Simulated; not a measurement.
# ScB12, a composed functional: a self-consistent calculation at fixed positions

Program: an electronic-structure code (development build), plane waves with its own PAW datasets. The cell is a slab in vacuum. It was generated, and needn't be a real material.

## Input

Lengths are in Å, energies in eV and positions fractional. Keys for the starting density, mixing and convergence are left out.

```yaml
crystal:
  lattice:
    - [5.274581, 0.0, 0.0]
    - [2.614014, 4.427324, 0.0]
    - [0.0, 0.0, 11.567807]
  atoms:
    - { symbol: Sc, position: [0.103822, 0.101908, 0.119297] }
    - { symbol: B, position: [0.564944, 0.527009, 0.060721] }
    - { symbol: B, position: [0.52934, 0.218218, 0.067934] }
    - { symbol: B, position: [0.105537, 0.413823, 0.291888] }
    - { symbol: B, position: [0.131215, 0.772329, 0.302303] }
    - { symbol: B, position: [0.682767, 0.653751, 0.169481] }
    - { symbol: B, position: [0.448544, 0.747644, 0.288502] }
    - { symbol: B, position: [0.473738, 0.077879, 0.301347] }
    - { symbol: B, position: [0.654005, 0.009893, 0.179206] }
    - { symbol: B, position: [0.009836, 0.661055, 0.179542] }
    - { symbol: B, position: [0.771396, 0.096235, 0.298432] }
    - { symbol: B, position: [0.78245, 0.420119, 0.299664] }
    - { symbol: B, position: [0.245735, 0.542836, 0.062591] }
kpoints:
  mp_grid: { grid: [4, 4, 1], shift: [0.0, 0.0, 0.0] }
magnetization:
  spin_polarized: false
scf:
  occupations: { method: fermi_dirac }
  lower_state_search: "off"
hamiltonian:
  pseudopotentials: { kind: paw }
  xc: { exchange: r2scan, correlation: pbe }
basis:
  ecutwfc: 500
```

## Result

- Free energy: -4013.3913 eV per cell, -308.7224 eV per atom (its zero depends on the PAW datasets)
- Energy extrapolated to zero smearing: -4013.3424 eV per cell
- Valence electrons: 47
- k-points at the start of the run: 10
- Spin: not polarised

Electrons near each atom are the smooth valence density's integral over a sphere (radii in Å: Sc 1.40, B 1.15). The spheres may overlap, only waves up to 11 Å⁻¹ are summed, and the values aren't ionic charges.

| Atom | Electrons |
|---|---|
| Sc 1 | 9.44 |
| B 2 | 3.19 |
| B 3 | 3.38 |
| B 4 | 3.18 |
| B 5 | 3.16 |
| B 6 | 3.49 |
| B 7 | 3.39 |
| B 8 | 3.31 |
| B 9 | 3.75 |
| B 10 | 3.49 |
| B 11 | 3.47 |
| B 12 | 3.30 |
| B 13 | 3.28 |

Long-wave Fourier components of the smooth valence density, as its integral over the cell times exp(-iG·r), in electrons:

| h k l | d, Å | Re | Im |
|---|---|---|---|
| 0 0 1 | 11.568 | 14.3 | -34.4 |
| 0 0 2 | 5.784 | -10.7 | -12.0 |
| 1 0 0 | 4.542 | 2.17 | -2.00 |
| 1 1 0 | 4.521 | 1.72 | -3.21 |
| 0 1 0 | 4.427 | 2.76 | -2.76 |
| 1 0 1 | 4.228 | 0.64 | -5.47 |
| 1 0 -1 | 4.228 | 1.32 | -0.35 |
| 1 1 1 | 4.211 | -0.61 | -2.08 |
| 1 1 -1 | 4.211 | 4.76 | -2.20 |
| 0 1 1 | 4.135 | -0.02 | -5.81 |
| 0 1 -1 | 4.135 | 1.88 | 0.16 |
| 0 0 3 | 3.856 | 0.28 | -3.13 |
| 1 0 2 | 3.572 | -4.49 | -5.86 |
| 1 0 -2 | 3.572 | 1.00 | 0.63 |

This state isn't known to be the ground state.
